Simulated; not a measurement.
# Pt12P4, BLYP: a self-consistent calculation at fixed positions

Program: an electronic-structure code (development build), plane waves with its own PAW datasets. The cell is a known structure type with other elements put in, at an estimated volume. It was generated, and needn't be a real material.

## Input

Lengths are in Å, energies in eV and positions fractional. Keys for the starting density, mixing and convergence are left out.

```yaml
crystal:
  lattice:
    - [6.090957, 0.0, 0.0]
    - [0.0, 7.594569, 0.0]
    - [0.0, 0.0, 5.269784]
  atoms:
    - { symbol: Pt, position: [0.0264, 0.25, 0.87] }
    - { symbol: Pt, position: [0.4736, 0.75, 0.37] }
    - { symbol: Pt, position: [0.5264, 0.25, 0.63] }
    - { symbol: Pt, position: [0.9736, 0.75, 0.13] }
    - { symbol: P, position: [0.8834, 0.25, 0.455] }
    - { symbol: P, position: [0.6166, 0.75, 0.955] }
    - { symbol: P, position: [0.3834, 0.25, 0.045] }
    - { symbol: P, position: [0.1166, 0.75, 0.545] }
    - { symbol: Pt, position: [0.1763, 0.0636, 0.3373] }
    - { symbol: Pt, position: [0.3237, 0.9364, 0.8373] }
    - { symbol: Pt, position: [0.6763, 0.4364, 0.1627] }
    - { symbol: Pt, position: [0.8237, 0.5636, 0.6627] }
    - { symbol: Pt, position: [0.8237, 0.9364, 0.6627] }
    - { symbol: Pt, position: [0.6763, 0.0636, 0.1627] }
    - { symbol: Pt, position: [0.3237, 0.5636, 0.8373] }
    - { symbol: Pt, position: [0.1763, 0.4364, 0.3373] }
kpoints:
  mp_grid: { grid: [3, 3, 4], shift: [0.5, 0.0, 0.0] }
magnetization:
  spin_polarized: false
scf:
  occupations: { method: fermi_dirac }
  lower_state_search: "off"
hamiltonian:
  pseudopotentials: { kind: paw }
  xc: blyp
basis:
  ecutwfc: 420
```

## Result

- Free energy: -153628.5239 eV per cell, -9601.7827 eV per atom (its zero depends on the PAW datasets)
- Energy extrapolated to zero smearing: -153628.4132 eV per cell
- Valence electrons: 236
- k-points at the start of the run: 12
- Spin: not polarised

Electrons near each atom are the smooth valence density's integral over a sphere (radii in Å: Pt 1.40, P 1.39). The spheres may overlap, only waves up to 11 Å⁻¹ are summed, and the values aren't ionic charges.

| Atom | Electrons |
|---|---|
| Pt 1 | 17.08 |
| Pt 2 | 17.08 |
| Pt 3 | 17.08 |
| Pt 4 | 17.08 |
| P 5 | 5.44 |
| P 6 | 5.44 |
| P 7 | 5.44 |
| P 8 | 5.44 |
| Pt 9 | 17.11 |
| Pt 10 | 17.11 |
| Pt 11 | 17.11 |
| Pt 12 | 17.11 |
| Pt 13 | 17.11 |
| Pt 14 | 17.11 |
| Pt 15 | 17.11 |
| Pt 16 | 17.11 |

Long-wave Fourier components of the smooth valence density, as its integral over the cell times exp(-iG·r), in electrons:

| h k l | d, Å | Re | Im |
|---|---|---|---|
| 0 1 1 | 4.330 | 0.34 | 0.00 |
| 0 1 -1 | 4.330 | -0.34 | 0.00 |
| 1 0 1 | 3.985 | 3.52 | 0.00 |
| 1 0 -1 | 3.985 | 3.52 | 0.00 |
| 0 2 0 | 3.797 | 10.2 | 0.00 |
| 1 1 1 | 3.529 | 6.53 | 0.00 |
| 1 1 -1 | 3.529 | 6.53 | 0.00 |
| 1 -1 1 | 3.529 | -6.53 | 0.00 |
| 1 -1 -1 | 3.529 | -6.53 | 0.00 |
| 2 0 0 | 3.046 | -10.3 | 0.00 |
| 2 1 0 | 2.827 | -33.0 | 0.00 |
| 2 -1 0 | 2.827 | 33.0 | 0.00 |
| 1 2 1 | 2.749 | -35.6 | 0.00 |
| 1 2 -1 | 2.749 | -35.6 | 0.00 |

This state isn't known to be the ground state.
